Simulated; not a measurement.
# SnI3Cu, a composed functional: a self-consistent calculation at fixed positions

Program: an electronic-structure code (development build), plane waves with its own PAW datasets. The cell is a crystal's, with a point defect. It was generated, and needn't be a real material.

## Input

Lengths are in Å, energies in eV and positions fractional. Keys for the starting density, mixing and convergence are left out.

```yaml
crystal:
  lattice:
    - [6.483793, 0.088449, -0.036486]
    - [0.088449, 6.295592, 0.027488]
    - [-0.036486, 0.027488, 6.432952]
  atoms:
    - { symbol: Sn, position: [0.474057, 0.46832, 0.451342] }
    - { symbol: I, position: [0.989979, 0.480854, 0.575517] }
    - { symbol: I, position: [0.496342, 0.995613, 0.475539] }
    - { symbol: I, position: [0.472391, 0.531716, 0.898489] }
    - { symbol: Cu, position: [0.994339, 0.979466, 0.978453] }
kpoints:
  mp_grid: { grid: [3, 3, 3], shift: [0.5, 0.5, 0.5] }
magnetization:
  spin_polarized: false
scf:
  occupations: { method: fermi_dirac }
  lower_state_search: "off"
hamiltonian:
  pseudopotentials: { kind: paw }
  xc: { exchange: r2scan, correlation: pbe }
basis:
  ecutwfc: 500
```

## Result

- Free energy: -35249.3835 eV per cell, -7049.8767 eV per atom (its zero depends on the PAW datasets)
- Energy extrapolated to zero smearing: -35249.3634 eV per cell
- Valence electrons: 84
- k-points at the start of the run: 14
- Spin: not polarised

Electrons near each atom are the smooth valence density's integral over a sphere (radii in Å: Sn 1.40, I 1.40, Cu 1.40). The spheres may overlap, only waves up to 11 Å⁻¹ are summed, and the values aren't ionic charges.

| Atom | Electrons |
|---|---|
| Sn 1 | 11.92 |
| I 2 | 15.04 |
| I 3 | 15.07 |
| I 4 | 15.09 |
| Cu 5 | 17.65 |

Long-wave Fourier components of the smooth valence density, as its integral over the cell times exp(-iG·r), in electrons:

| h k l | d, Å | Re | Im |
|---|---|---|---|
| 1 0 0 | 6.482 | -9.14 | -3.31 |
| 0 0 1 | 6.433 | -10.2 | 12.3 |
| 0 1 0 | 6.294 | -8.86 | 1.48 |
| 1 0 -1 | 4.592 | 16.6 | -5.81 |
| 1 1 0 | 4.579 | 13.0 | 2.98 |
| 1 0 1 | 4.540 | 17.3 | 5.61 |
| 0 1 1 | 4.519 | 12.3 | -3.22 |
| 0 1 -1 | 4.479 | 15.7 | 17.6 |
| 1 -1 0 | 4.454 | 12.6 | 3.68 |
| 1 1 -1 | 3.733 | 36.9 | -1.36 |
| 1 1 1 | 3.728 | 40.4 | 4.65 |
| 1 -1 -1 | 3.686 | 40.3 | -0.61 |
| 1 -1 1 | 3.638 | 34.5 | 3.90 |
| 2 0 0 | 3.241 | 54.7 | 9.32 |

This state isn't known to be the ground state.
